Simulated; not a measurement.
# W2O4, r2SCAN +U: a self-consistent calculation at fixed positions

Program: an electronic-structure code (development build), plane waves with its own PAW datasets. The cell is a known structure type with other elements put in, at an estimated volume. It was generated, and needn't be a real material.

## Input

Lengths are in Å, energies in eV and positions fractional. Keys for the starting density, mixing and convergence are left out.

```yaml
crystal:
  lattice:
    - [4.80901285, 0.0, 0.0]
    - [0.0, 4.80901285, 0.0]
    - [0.0, 0.0, 3.16121266]
  atoms:
    - { symbol: W, position: [0.0, 0.0, 0.0], spin: 2.0 }
    - { symbol: W, position: [0.5, 0.5, 0.5], spin: 2.0 }
    - { symbol: O, position: [0.304, 0.304, 0.0] }
    - { symbol: O, position: [0.696, 0.696, 0.0] }
    - { symbol: O, position: [0.804, 0.196, 0.5] }
    - { symbol: O, position: [0.196, 0.804, 0.5] }
kpoints:
  mp_grid: { grid: [4, 4, 6], shift: [0.5, 0.5, 0.0] }
magnetization:
  spin_polarized: true
scf:
  occupations: { method: gaussian, width: 0.0387 }
hamiltonian:
  pseudopotentials: { kind: paw }
  xc: r2scan
  hubbard:
    projectors: all-electron-ortho-atomic
    sites: [{ species: W, l: d, u_eff: 1.87 }]
basis:
  ecutwfc: 500
```

## Result

- Free energy: -23066.3174 eV per cell, -3844.3862 eV per atom (its zero depends on the PAW datasets)
- Energy extrapolated to zero smearing: -23066.3173 eV per cell
- Valence electrons: 52
- k-points at the start of the run: 12
- Spin: collinear
- Total spin moment of the cell: about 4.0 μB

Electrons near each atom are the smooth valence density's integral over a sphere (radii in Å: W 1.40, O 0.95). The spheres may overlap, only waves up to 11 Å⁻¹ are summed, and the values aren't ionic charges. The spin moments are the program's own, from other spheres that don't overlap.

| Atom | Electrons | Spin moment, μB |
|---|---|---|
| W 1 | 12.57 | 1.10 |
| W 2 | 12.57 | 1.10 |
| O 3 | 5.80 | -0.02 |
| O 4 | 5.80 | -0.02 |
| O 5 | 5.80 | -0.02 |
| O 6 | 5.80 | -0.02 |

Long-wave Fourier components of the smooth valence density, as its integral over the cell times exp(-iG·r), in electrons:

| h k l | d, Å | Re | Im |
|---|---|---|---|
| 1 1 0 | 3.401 | 18.4 | 0.00 |
| 1 -1 0 | 3.401 | 18.4 | 0.00 |
| 0 1 1 | 2.642 | 6.93 | 0.00 |
| 0 1 -1 | 2.642 | 6.93 | 0.00 |
| 1 0 1 | 2.642 | 6.93 | 0.00 |
| 1 0 -1 | 2.642 | 6.93 | 0.00 |
| 0 2 0 | 2.405 | -0.69 | 0.00 |
| 2 0 0 | 2.405 | -0.69 | 0.00 |
| 1 1 1 | 2.315 | -12.9 | 0.00 |
| 1 1 -1 | 2.315 | -12.9 | 0.00 |
| 1 -1 1 | 2.315 | 12.9 | 0.00 |
| 1 -1 -1 | 2.315 | 12.9 | 0.00 |
| 1 2 0 | 2.151 | 7.96 | 0.00 |
| 1 -2 0 | 2.151 | -7.96 | 0.00 |

This state isn't known to be the ground state.
